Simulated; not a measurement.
# Tb4Pt4Ga4, PBE: a self-consistent calculation at fixed positions

Program: an electronic-structure code (development build), plane waves with its own PAW datasets. The cell is strained, with displaced atoms. It was generated, and needn't be a real material.

## Input

Lengths are in Å, energies in eV and positions fractional. Keys for the starting density, mixing and convergence are left out.

```yaml
crystal:
  lattice:
    - [7.044694, -0.000919, -0.035316]
    - [-0.000587, 4.525922, -0.006099]
    - [-0.03908, -0.010567, 7.855071]
  atoms:
    - { symbol: Tb, position: [0.998208, 0.268585, 0.72851] }
    - { symbol: Tb, position: [0.499556, 0.741365, 0.178026] }
    - { symbol: Tb, position: [0.44387, 0.263781, 0.808506] }
    - { symbol: Tb, position: [0.040928, 0.719041, 0.324141] }
    - { symbol: Pt, position: [0.206813, 0.243968, 0.093045] }
    - { symbol: Pt, position: [0.27624, 0.728771, 0.584581] }
    - { symbol: Pt, position: [0.715496, 0.234336, 0.403254] }
    - { symbol: Pt, position: [0.797073, 0.726816, 0.908978] }
    - { symbol: Ga, position: [0.347481, 0.199786, 0.432064] }
    - { symbol: Ga, position: [0.164335, 0.739671, 0.924987] }
    - { symbol: Ga, position: [0.865819, 0.302251, 0.079379] }
    - { symbol: Ga, position: [0.669311, 0.766079, 0.577735] }
kpoints:
  mp_grid: { grid: [3, 4, 3], shift: [0.0, 0.5, 0.0] }
magnetization:
  spin_polarized: false
scf:
  occupations: { method: fermi_dirac }
  lower_state_search: "off"
hamiltonian:
  pseudopotentials: { kind: paw }
  xc: pbe
basis:
  ecutwfc: 420
```

## Result

- Free energy: -104989.9748 eV per cell, -8749.1646 eV per atom (its zero depends on the PAW datasets)
- Energy extrapolated to zero smearing: -104988.3269 eV per cell
- Valence electrons: 200
- k-points at the start of the run: 18
- Spin: not polarised

Electrons near each atom are the smooth valence density's integral over a sphere (radii in Å: Tb 1.40, Pt 1.40, Ga 1.40). The spheres may overlap, only waves up to 11 Å⁻¹ are summed, and the values aren't ionic charges.

| Atom | Electrons |
|---|---|
| Tb 1 | 16.91 |
| Tb 2 | 16.85 |
| Tb 3 | 16.93 |
| Tb 4 | 16.96 |
| Pt 5 | 17.14 |
| Pt 6 | 17.10 |
| Pt 7 | 16.95 |
| Pt 8 | 17.06 |
| Ga 9 | 12.17 |
| Ga 10 | 12.24 |
| Ga 11 | 12.30 |
| Ga 12 | 11.99 |

Long-wave Fourier components of the smooth valence density, as its integral over the cell times exp(-iG·r), in electrons:

| h k l | d, Å | Re | Im |
|---|---|---|---|
| 0 0 1 | 7.855 | 3.26 | 1.41 |
| 1 0 0 | 7.044 | 4.87 | -11.0 |
| 1 0 -1 | 5.271 | 12.0 | -3.28 |
| 1 0 1 | 5.218 | 14.8 | 1.29 |
| 0 1 0 | 4.526 | -8.50 | 0.68 |
| 0 0 2 | 3.927 | 5.55 | 5.55 |
| 0 1 -1 | 3.926 | -11.6 | -0.99 |
| 0 1 1 | 3.917 | -3.34 | -5.39 |
| 1 -1 0 | 3.808 | -6.13 | -0.78 |
| 1 1 0 | 3.807 | -8.96 | -2.90 |
| 2 0 0 | 3.522 | -11.2 | 3.73 |
| 1 0 -2 | 3.445 | 9.70 | -4.19 |
| 1 1 -1 | 3.436 | -9.97 | -5.86 |
| 1 -1 -1 | 3.431 | 17.0 | -7.49 |

This state isn't known to be the ground state.
